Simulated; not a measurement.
# Mg4Zn8, r2SCAN: a self-consistent calculation at fixed positions

Program: an electronic-structure code (development build), plane waves with its own PAW datasets. The cell is a known structure type with other elements put in, at an estimated volume, with no exact symmetry. It was generated, and needn't be a real material.

## Input

Lengths are in Å, energies in eV and positions fractional. Keys for the starting density, mixing and convergence are left out.

```yaml
crystal:
  lattice:
    - [2.47630923, 4.29852686, 0.00854663]
    - [-2.5307771, 4.3299736, 0.02223154]
    - [-0.02253309, 0.02925949, 8.17019166]
  atoms:
    - { symbol: Mg, position: [0.338003, 0.359616, 0.07778] }
    - { symbol: Mg, position: [0.64967, 0.671175, 0.562173] }
    - { symbol: Mg, position: [0.303459, 0.33832, 0.459471] }
    - { symbol: Mg, position: [0.678806, 0.658031, 0.95977] }
    - { symbol: Zn, position: [0.950069, 0.975102, 0.039247] }
    - { symbol: Zn, position: [0.988303, 0.016686, 0.504986] }
    - { symbol: Zn, position: [0.272018, 0.867747, 0.256859] }
    - { symbol: Zn, position: [0.179123, 0.158019, 0.747255] }
    - { symbol: Zn, position: [0.842069, 0.314412, 0.268412] }
    - { symbol: Zn, position: [0.663685, 0.166243, 0.772058] }
    - { symbol: Zn, position: [0.833377, 0.862766, 0.271265] }
    - { symbol: Zn, position: [0.172227, 0.670866, 0.734725] }
kpoints:
  mp_grid: { grid: [4, 4, 3], shift: [0.5, 0.5, 0.0] }
magnetization:
  spin_polarized: false
scf:
  occupations: { method: fermi_dirac }
  lower_state_search: "off"
hamiltonian:
  pseudopotentials: { kind: paw }
  xc: r2scan
basis:
  ecutwfc: 500
```

## Result

- Free energy: -34310.0644 eV per cell, -2859.1720 eV per atom (its zero depends on the PAW datasets)
- Energy extrapolated to zero smearing: -34310.0091 eV per cell
- Valence electrons: 136
- k-points at the start of the run: 24
- Spin: not polarised

Electrons near each atom are the smooth valence density's integral over a sphere (radii in Å: Mg 1.40, Zn 1.40). The spheres may overlap, only waves up to 11 Å⁻¹ are summed, and the values aren't ionic charges.

| Atom | Electrons |
|---|---|
| Mg 1 | 9.01 |
| Mg 2 | 8.99 |
| Mg 3 | 9.07 |
| Mg 4 | 8.97 |
| Zn 5 | 11.88 |
| Zn 6 | 11.85 |
| Zn 7 | 11.91 |
| Zn 8 | 11.60 |
| Zn 9 | 11.83 |
| Zn 10 | 11.61 |
| Zn 11 | 11.99 |
| Zn 12 | 11.62 |

Long-wave Fourier components of the smooth valence density, as its integral over the cell times exp(-iG·r), in electrons:

| h k l | d, Å | Re | Im |
|---|---|---|---|
| 0 0 1 | 8.170 | -3.75 | -3.23 |
| 0 1 0 | 4.354 | 16.9 | -1.14 |
| 1 1 0 | 4.314 | 16.9 | 5.90 |
| 1 0 0 | 4.307 | 16.9 | 0.95 |
| 0 0 2 | 4.085 | -14.8 | -3.64 |
| 0 1 1 | 3.856 | 3.81 | -3.06 |
| 0 1 -1 | 3.829 | -5.98 | 6.00 |
| 1 1 1 | 3.826 | -3.64 | 0.76 |
| 1 0 -1 | 3.812 | -10.3 | 11.8 |
| 1 0 1 | 3.808 | 3.82 | -1.95 |
| 1 1 -1 | 3.804 | 4.08 | 10.8 |
| 0 1 2 | 2.992 | -5.01 | 4.44 |
| 1 1 2 | 2.977 | -4.54 | -2.19 |
| 0 1 -2 | 2.967 | -11.5 | 2.67 |

This state isn't known to be the ground state.
